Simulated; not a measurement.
# Al4P4O16, r2SCAN: a self-consistent calculation at fixed positions

Program: an electronic-structure code (development build), plane waves with its own PAW datasets. The cell is a crystal's, with a point defect. It was generated, and needn't be a real material.

## Input

Lengths are in Å, energies in eV and positions fractional. Keys for the starting density, mixing and convergence are left out.

```yaml
crystal:
  lattice:
    - [-2.423153, 7.254537, 3.420375]
    - [7.422136, -2.357351, 3.398473]
    - [2.411688, 2.345887, -3.269428]
  atoms:
    - { symbol: Al, position: [0.008237, 0.992374, 0.021262] }
    - { symbol: Al, position: [0.006401, 0.492473, 0.522474] }
    - { symbol: Al, position: [0.488962, 0.991299, 0.477306] }
    - { symbol: Al, position: [0.513044, 0.495942, 0.004671] }
    - { symbol: P, position: [0.118269, 0.366649, 0.994551] }
    - { symbol: O, position: [0.129449, 0.881528, 0.485581] }
    - { symbol: P, position: [0.629405, 0.378568, 0.480332] }
    - { symbol: P, position: [0.609694, 0.872241, 0.013791] }
    - { symbol: O, position: [0.188171, 0.201383, 0.101336] }
    - { symbol: O, position: [0.188044, 0.688443, 0.627741] }
    - { symbol: O, position: [0.684759, 0.196912, 0.653399] }
    - { symbol: P, position: [0.671568, 0.69718, 0.119059] }
    - { symbol: O, position: [0.2928, 0.042846, 0.616235] }
    - { symbol: O, position: [0.301791, 0.531697, 0.136024] }
    - { symbol: O, position: [0.794853, 0.055581, 0.102522] }
    - { symbol: O, position: [0.79611, 0.559721, 0.592558] }
    - { symbol: O, position: [0.434838, 0.434583, 0.633605] }
    - { symbol: O, position: [0.45697, 0.92377, 0.102192] }
    - { symbol: O, position: [0.948208, 0.439936, 0.096926] }
    - { symbol: O, position: [0.934492, 0.926087, 0.59287] }
    - { symbol: O, position: [0.088975, 0.322058, 0.603331] }
    - { symbol: O, position: [0.060369, 0.806218, 0.135737] }
    - { symbol: O, position: [0.56544, 0.30588, 0.147472] }
    - { symbol: O, position: [0.552486, 0.817046, 0.659615] }
kpoints:
  mp_grid: { grid: [3, 3, 4], shift: [0.5, 0.5, 0.5] }
magnetization:
  spin_polarized: false
scf:
  occupations: { method: cold, width: 0.0312 }
  lower_state_search: "off"
hamiltonian:
  pseudopotentials: { kind: paw }
  xc: r2scan
basis:
  ecutwfc: 500
```

## Result

- Free energy: -14276.0462 eV per cell, -594.8353 eV per atom (its zero depends on the PAW datasets)
- Energy extrapolated to zero smearing: -14276.0460 eV per cell
- Valence electrons: 128
- k-points at the start of the run: 18
- Spin: not polarised

Electrons near each atom are the smooth valence density's integral over a sphere (radii in Å: Al 1.40, P 1.39, O 0.95). The spheres may overlap, only waves up to 11 Å⁻¹ are summed, and the values aren't ionic charges.

| Atom | Electrons |
|---|---|
| Al 1 | 2.46 |
| Al 2 | 2.63 |
| Al 3 | 2.61 |
| Al 4 | 3.31 |
| P 5 | 5.61 |
| O 6 | 5.19 |
| P 7 | 5.52 |
| P 8 | 7.14 |
| O 9 | 5.66 |
| O 10 | 5.39 |
| O 11 | 5.50 |
| P 12 | 5.27 |
| O 13 | 5.43 |
| O 14 | 5.60 |
| O 15 | 5.58 |
| O 16 | 5.60 |
| O 17 | 5.55 |
| O 18 | 5.91 |
| O 19 | 5.60 |
| O 20 | 5.34 |
| O 21 | 5.62 |
| O 22 | 5.45 |
| O 23 | 5.69 |
| O 24 | 5.69 |

Long-wave Fourier components of the smooth valence density, as the integral over the cell of the density times exp(-iG·r), in electrons:

| h k l | d, Å | Re | Im |
|---|---|---|---|
| 0 1 0 | 8.018 | 0.72 | 0.06 |
| 1 0 0 | 7.910 | 0.20 | -3.84 |
| 1 -1 0 | 6.878 | -1.33 | 0.02 |
| 1 1 0 | 4.883 | 1.59 | 2.37 |
| 0 0 1 | 4.689 | -2.29 | 0.99 |
| 1 -2 0 | 4.173 | -2.90 | 0.87 |
| 2 -1 0 | 4.128 | 1.68 | -7.08 |
| 0 1 1 | 4.108 | -1.38 | -3.76 |
| 1 0 1 | 4.053 | -3.61 | 0.00 |
| 1 0 -1 | 4.014 | -2.28 | 3.91 |
| 0 2 0 | 4.009 | 5.05 | 19.4 |
| 0 1 -1 | 3.990 | 1.33 | -3.97 |
| 2 0 0 | 3.955 | 3.19 | -15.8 |
| 1 -1 -1 | 3.909 | 0.12 | 15.9 |

This state isn't known to be the ground state.
